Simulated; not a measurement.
# Yb2Fe2Te2, PBE +U: a self-consistent calculation at fixed positions

Program: an electronic-structure code (development build), plane waves with its own PAW datasets. The cell is a known structure type with other elements put in, at an estimated volume. It was generated, and needn't be a real material.

## Input

Lengths are in Å, energies in eV and positions fractional. Keys for the starting density, mixing and convergence are left out.

```yaml
crystal:
  lattice:
    - [4.10954344, 0.0, 0.0]
    - [0.0, 4.10954344, 0.0]
    - [0.0, 0.0, 7.53349702]
  atoms:
    - { symbol: Yb, position: [0.0, 0.5, 0.18] }
    - { symbol: Yb, position: [0.5, 0.0, 0.82] }
    - { symbol: Fe, position: [0.0, 0.0, 0.0] }
    - { symbol: Fe, position: [0.5, 0.5, 0.0] }
    - { symbol: Te, position: [0.0, 0.5, 0.63] }
    - { symbol: Te, position: [0.5, 0.0, 0.37] }
kpoints:
  mp_grid: { grid: [5, 5, 3], shift: [0.5, 0.5, 0.5] }
magnetization:
  spin_polarized: true
scf:
  occupations: { method: fermi_dirac, width: 0.0329 }
hamiltonian:
  pseudopotentials: { kind: paw }
  xc: pbe
  hubbard:
    projectors: all-electron-ortho-atomic
    sites: [{ species: Yb, l: f, u: 6.88, j: 0.71 }]
basis:
  ecutwfc: 420
```

## Result

- Free energy: -50506.1073 eV per cell, -8417.6846 eV per atom (its zero depends on the PAW datasets)
- Energy extrapolated to zero smearing: -50506.0929 eV per cell
- Valence electrons: 112
- k-points at the start of the run: 12
- Spin: collinear
- Total spin moment of the cell: about 4.3 μB

Electrons near each atom are the smooth valence density's integral over a sphere (radii in Å: Yb 1.40, Fe 1.40, Te 1.40). The spheres may overlap, only waves up to 11 Å⁻¹ are summed, and the values aren't ionic charges. The spin moments are the program's own, from other spheres that don't overlap.

| Atom | Electrons | Spin moment, μB |
|---|---|---|
| Yb 1 | 22.55 | 0.10 |
| Yb 2 | 22.55 | 0.10 |
| Fe 3 | 15.78 | 2.01 |
| Fe 4 | 15.78 | 2.01 |
| Te 5 | 14.04 | 0.10 |
| Te 6 | 14.04 | 0.10 |

Long-wave Fourier components of the smooth valence density, as its integral over the cell times exp(-iG·r), in electrons:

| h k l | d, Å | Re | Im |
|---|---|---|---|
| 0 0 1 | 7.534 | 29.3 | 0.00 |
| 0 0 2 | 3.767 | 0.55 | 0.00 |
| 0 1 1 | 3.608 | 0.00 | 17.1 |
| 0 1 -1 | 3.608 | 0.00 | -17.1 |
| 1 0 1 | 3.608 | 0.00 | -17.1 |
| 1 0 -1 | 3.608 | 0.00 | 17.1 |
| 1 1 0 | 2.906 | -28.0 | 0.00 |
| 1 -1 0 | 2.906 | -28.0 | 0.00 |
| 0 1 2 | 2.777 | 0.00 | 41.7 |
| 0 1 -2 | 2.777 | 0.00 | -41.7 |
| 1 0 2 | 2.777 | 0.00 | -41.7 |
| 1 0 -2 | 2.777 | 0.00 | 41.7 |
| 1 1 1 | 2.711 | 19.9 | 0.00 |
| 1 1 -1 | 2.711 | 19.9 | 0.00 |

This state isn't known to be the ground state.
